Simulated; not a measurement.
# Si2Mo2CaC, PBEsol: a self-consistent calculation at fixed positions

Program: an electronic-structure code (development build), plane waves with its own PAW datasets. The cell is a known structure type with other elements put in, then strained and with its atoms displaced. It was generated, and needn't be a real material.

## Input

Lengths are in Å, energies in eV and positions fractional. Keys for the starting density, mixing and convergence are left out.

```yaml
crystal:
  lattice:
    - [4.088605, 0.061686, 0.049666]
    - [0.061686, 4.473621, 0.026112]
    - [0.063755, 0.033519, 5.317122]
  atoms:
    - { symbol: Si, position: [0.514801, 0.460913, 0.282716] }
    - { symbol: Si, position: [0.517133, 0.479958, 0.716903] }
    - { symbol: Mo, position: [0.98354, 0.493584, 0.997664] }
    - { symbol: Mo, position: [0.488168, 0.993444, 0.044171] }
    - { symbol: Ca, position: [0.03053, 0.952444, 0.472498] }
    - { symbol: C, position: [0.992888, 0.000109, 0.007023] }
kpoints:
  mp_grid: { grid: [5, 4, 4], shift: [0.0, 0.0, 0.0] }
magnetization:
  spin_polarized: false
scf:
  occupations: { method: fermi_dirac }
  lower_state_search: "off"
hamiltonian:
  pseudopotentials: { kind: paw }
  xc: pbesol
basis:
  ecutwfc: 420
```

## Result

- Free energy: -13079.3567 eV per cell, -2179.8928 eV per atom (its zero depends on the PAW datasets)
- Energy extrapolated to zero smearing: -13079.3094 eV per cell
- Valence electrons: 50
- k-points at the start of the run: 42
- Spin: not polarised

Electrons near each atom are the smooth valence density's integral over a sphere (radii in Å: Si 1.40, Mo 1.40, Ca 1.40, C 1.06). The spheres may overlap, only waves up to 11 Å⁻¹ are summed, and the values aren't ionic charges.

| Atom | Electrons |
|---|---|
| Si 1 | 3.75 |
| Si 2 | 3.53 |
| Mo 3 | 12.88 |
| Mo 4 | 12.99 |
| Ca 5 | 8.58 |
| C 6 | 3.87 |

Long-wave Fourier components of the smooth valence density, as its integral over the cell times exp(-iG·r), in electrons:

| h k l | d, Å | Re | Im |
|---|---|---|---|
| 0 0 1 | 5.316 | 16.8 | -4.52 |
| 0 1 0 | 4.472 | 5.69 | 1.33 |
| 1 0 0 | 4.087 | 5.80 | -0.50 |
| 0 1 1 | 3.442 | -2.75 | -5.48 |
| 0 1 -1 | 3.403 | -3.21 | 1.99 |
| 1 0 1 | 3.278 | -2.89 | 2.82 |
| 1 0 -1 | 3.203 | -2.06 | 0.16 |
| 1 1 0 | 3.061 | -5.27 | -1.15 |
| 1 -1 0 | 2.974 | -6.01 | -3.95 |
| 1 1 1 | 2.683 | -16.4 | -1.43 |
| 0 0 2 | 2.658 | 17.8 | -1.82 |
| 1 1 -1 | 2.623 | -15.9 | -2.90 |
| 1 -1 1 | 2.607 | -15.9 | 2.66 |
| 1 -1 -1 | 2.585 | -14.6 | 0.93 |

This state isn't known to be the ground state.
